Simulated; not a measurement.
# La2GeMgGa6, PBE: a self-consistent calculation at fixed positions

Program: an electronic-structure code (development build), plane waves with its own PAW datasets. The cell is a known structure type with other elements put in, then strained and with its atoms displaced. It was generated, and needn't be a real material.

## Input

Lengths are in Å, energies in eV and positions fractional. Keys for the starting density, mixing and convergence are left out.

```yaml
crystal:
  lattice:
    - [3.044265, 1.748562, 4.948792]
    - [-3.152305, 1.803359, 4.996188]
    - [-0.006565, -3.629722, 5.000354]
  atoms:
    - { symbol: La, position: [0.775644, 0.753601, 0.72715] }
    - { symbol: Ge, position: [0.499293, 0.528284, 0.481615] }
    - { symbol: Mg, position: [0.982843, 0.002894, 0.003654] }
    - { symbol: Ga, position: [0.685306, 0.278698, 0.778501] }
    - { symbol: Ga, position: [0.792505, 0.673, 0.252239] }
    - { symbol: Ga, position: [0.23879, 0.781287, 0.720994] }
    - { symbol: Ga, position: [0.187832, 0.334322, 0.7243] }
    - { symbol: Ga, position: [0.758678, 0.184568, 0.33247] }
    - { symbol: Ga, position: [0.313566, 0.740767, 0.216115] }
    - { symbol: La, position: [0.247062, 0.255515, 0.260915] }
kpoints:
  mp_grid: { grid: [4, 4, 4], shift: [0.0, 0.5, 0.5] }
magnetization:
  spin_polarized: false
scf:
  occupations: { method: fermi_dirac }
  lower_state_search: "off"
hamiltonian:
  pseudopotentials: { kind: paw }
  xc: pbe
basis:
  ecutwfc: 420
```

## Result

- Free energy: -41407.7276 eV per cell, -4140.7728 eV per atom (its zero depends on the PAW datasets)
- Energy extrapolated to zero smearing: -41407.6654 eV per cell
- Valence electrons: 124
- k-points at the start of the run: 32
- Spin: not polarised

Electrons near each atom are the smooth valence density's integral over a sphere (radii in Å: La 1.40, Ge 1.40, Mg 1.40, Ga 1.40). The spheres may overlap, only waves up to 11 Å⁻¹ are summed, and the values aren't ionic charges.

| Atom | Electrons |
|---|---|
| La 1 | 8.62 |
| Ge 2 | 14.78 |
| Mg 3 | 9.89 |
| Ga 4 | 12.49 |
| Ga 5 | 12.85 |
| Ga 6 | 12.58 |
| Ga 7 | 12.47 |
| Ga 8 | 12.51 |
| Ga 9 | 12.69 |
| La 10 | 8.46 |

Long-wave Fourier components of the smooth valence density, as its integral over the cell times exp(-iG·r), in electrons:

| h k l | d, Å | Re | Im |
|---|---|---|---|
| 0 1 0 | 5.106 | -10.2 | 3.13 |
| 0 0 1 | 5.100 | -10.1 | -0.41 |
| 1 0 0 | 4.995 | -2.21 | 1.22 |
| 1 1 1 | 4.981 | -9.40 | 1.22 |
| 0 1 1 | 4.380 | 25.2 | 0.22 |
| 1 0 1 | 4.369 | 24.3 | 1.62 |
| 1 1 0 | 4.357 | 26.6 | 0.48 |
| 0 1 -1 | 3.139 | 5.69 | 3.52 |
| 1 -1 0 | 3.098 | 4.39 | 4.06 |
| 1 0 -1 | 3.091 | 5.01 | -4.17 |
| 1 1 2 | 3.088 | 9.01 | 8.18 |
| 1 2 1 | 3.087 | 10.2 | -6.97 |
| 2 1 1 | 3.034 | 9.17 | -3.65 |
| 1 -1 1 | 2.661 | 0.72 | -6.67 |

This state isn't known to be the ground state.
